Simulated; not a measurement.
# Au2TmIn, r2SCAN: a self-consistent calculation at fixed positions

Program: an electronic-structure code (development build), plane waves with its own PAW datasets. The cell is strained, with displaced atoms. It was generated, and needn't be a real material.

## Input

Lengths are in Å, energies in eV and positions fractional. Keys for the starting density, mixing and convergence are left out.

```yaml
crystal:
  lattice:
    - [-0.025631, 3.569542, 3.462308]
    - [3.51121, -0.015795, 3.452473]
    - [3.406127, 3.454624, 0.089287]
  atoms:
    - { symbol: Au, position: [0.256052, 0.241706, 0.254407] }
    - { symbol: Au, position: [0.725869, 0.735701, 0.786511] }
    - { symbol: Tm, position: [0.512548, 0.48583, 0.459473] }
    - { symbol: In, position: [0.968689, 0.002856, 0.995424] }
kpoints:
  mp_grid: { grid: [5, 5, 5], shift: [0.0, 0.0, 0.0] }
magnetization:
  spin_polarized: true
scf:
  occupations: { method: fermi_dirac, width: 0.1203 }
hamiltonian:
  pseudopotentials: { kind: paw }
  xc: r2scan
basis:
  ecutwfc: 500
```

## Result

- Free energy: -44864.3136 eV per cell, -11216.0784 eV per atom (its zero depends on the PAW datasets)
- Energy extrapolated to zero smearing: -44864.2315 eV per cell
- Valence electrons: 74
- k-points at the start of the run: 63
- Spin: collinear
- Total spin moment of the cell: about 1.6 μB

Electrons near each atom are the smooth valence density's integral over a sphere (radii in Å: Au 1.40, Tm 1.40, In 1.40). The spheres may overlap, only waves up to 11 Å⁻¹ are summed, and the values aren't ionic charges. The spin moments are the program's own, from other spheres that don't overlap.

| Atom | Electrons | Spin moment, μB |
|---|---|---|
| Au 1 | 17.94 | -0.01 |
| Au 2 | 17.98 | 0.00 |
| Tm 3 | 20.88 | 1.60 |
| In 4 | 11.46 | -0.01 |

Long-wave Fourier components of the smooth valence density, as the integral over the cell of the density times exp(-iG·r), in electrons:

| h k l | d, Å | Re | Im |
|---|---|---|---|
| 1 0 0 | 4.059 | -11.6 | 3.12 |
| 0 1 0 | 4.045 | -9.22 | -1.82 |
| 1 1 1 | 4.023 | -7.93 | -2.82 |
| 0 0 1 | 3.885 | -5.25 | -4.63 |
| 1 0 1 | 3.517 | -1.39 | 6.85 |
| 0 1 1 | 3.469 | -1.80 | 7.36 |
| 1 1 0 | 3.411 | -0.63 | -1.66 |
| 1 -1 0 | 2.518 | 39.5 | -1.27 |
| 2 1 1 | 2.485 | 38.5 | 6.08 |
| 1 2 1 | 2.462 | 38.0 | 7.25 |
| 1 1 2 | 2.424 | 36.2 | 5.72 |
| 0 1 -1 | 2.413 | 37.5 | 1.17 |
| 1 0 -1 | 2.404 | 36.5 | -0.05 |
| 2 0 1 | 2.147 | -6.16 | 0.91 |

This state isn't known to be the ground state. An open f shell has many self-consistent states, and a run often ends in a higher one.
